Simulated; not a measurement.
# Sn2Zr6, PBE: a self-consistent calculation at fixed positions

Program: an electronic-structure code (development build), plane waves with its own PAW datasets. The cell is strained, with displaced atoms. It was generated, and needn't be a real material.

## Input

Lengths are in Å, energies in eV and positions fractional. Keys for the starting density, mixing and convergence are left out.

```yaml
crystal:
  lattice:
    - [5.584167, 0.014567, -0.015653]
    - [0.014567, 5.648985, -0.095987]
    - [-0.015653, -0.095987, 5.496198]
  atoms:
    - { symbol: Sn, position: [0.039731, 0.016483, 0.998478] }
    - { symbol: Sn, position: [0.512632, 0.518309, 0.543283] }
    - { symbol: Zr, position: [0.229935, 0.002862, 0.507803] }
    - { symbol: Zr, position: [0.506174, 0.771037, 0.996073] }
    - { symbol: Zr, position: [0.743471, 0.043105, 0.515357] }
    - { symbol: Zr, position: [0.536994, 0.282692, 0.030087] }
    - { symbol: Zr, position: [0.003303, 0.46694, 0.771062] }
    - { symbol: Zr, position: [0.956347, 0.462165, 0.275331] }
kpoints:
  mp_grid: { grid: [3, 3, 4], shift: [0.5, 0.5, 0.0] }
magnetization:
  spin_polarized: false
scf:
  occupations: { method: fermi_dirac }
  lower_state_search: "off"
hamiltonian:
  pseudopotentials: { kind: paw }
  xc: pbe
basis:
  ecutwfc: 420
```

## Result

- Free energy: -37153.0582 eV per cell, -4644.1323 eV per atom (its zero depends on the PAW datasets)
- Energy extrapolated to zero smearing: -37152.8935 eV per cell
- Valence electrons: 100
- k-points at the start of the run: 19
- Spin: not polarised

Electrons near each atom are the smooth valence density's integral over a sphere (radii in Å: Sn 1.40, Zr 1.40). The spheres may overlap, only waves up to 11 Å⁻¹ are summed, and the values aren't ionic charges.

| Atom | Electrons |
|---|---|
| Sn 1 | 12.52 |
| Sn 2 | 12.52 |
| Zr 3 | 10.17 |
| Zr 4 | 10.14 |
| Zr 5 | 10.23 |
| Zr 6 | 10.23 |
| Zr 7 | 10.24 |
| Zr 8 | 10.29 |

Long-wave Fourier components of the smooth valence density, as its integral over the cell times exp(-iG·r), in electrons:

| h k l | d, Å | Re | Im |
|---|---|---|---|
| 0 1 0 | 5.646 | -0.57 | -6.84 |
| 1 0 0 | 5.584 | 0.41 | 3.13 |
| 0 0 1 | 5.494 | 0.06 | 3.13 |
| 0 1 -1 | 4.007 | 5.86 | 1.63 |
| 1 1 0 | 3.980 | 9.44 | -11.6 |
| 1 -1 0 | 3.960 | 2.21 | 0.05 |
| 1 0 -1 | 3.927 | 1.19 | -0.56 |
| 1 0 1 | 3.905 | 5.25 | -2.59 |
| 0 1 1 | 3.872 | 1.97 | -0.83 |
| 1 1 -1 | 3.267 | -0.08 | -2.78 |
| 1 -1 1 | 3.244 | -2.74 | 1.41 |
| 1 -1 -1 | 3.182 | 4.06 | -3.48 |
| 1 1 1 | 3.181 | -1.01 | -0.23 |
| 0 2 0 | 2.823 | 25.1 | 1.97 |

This state isn't known to be the ground state.
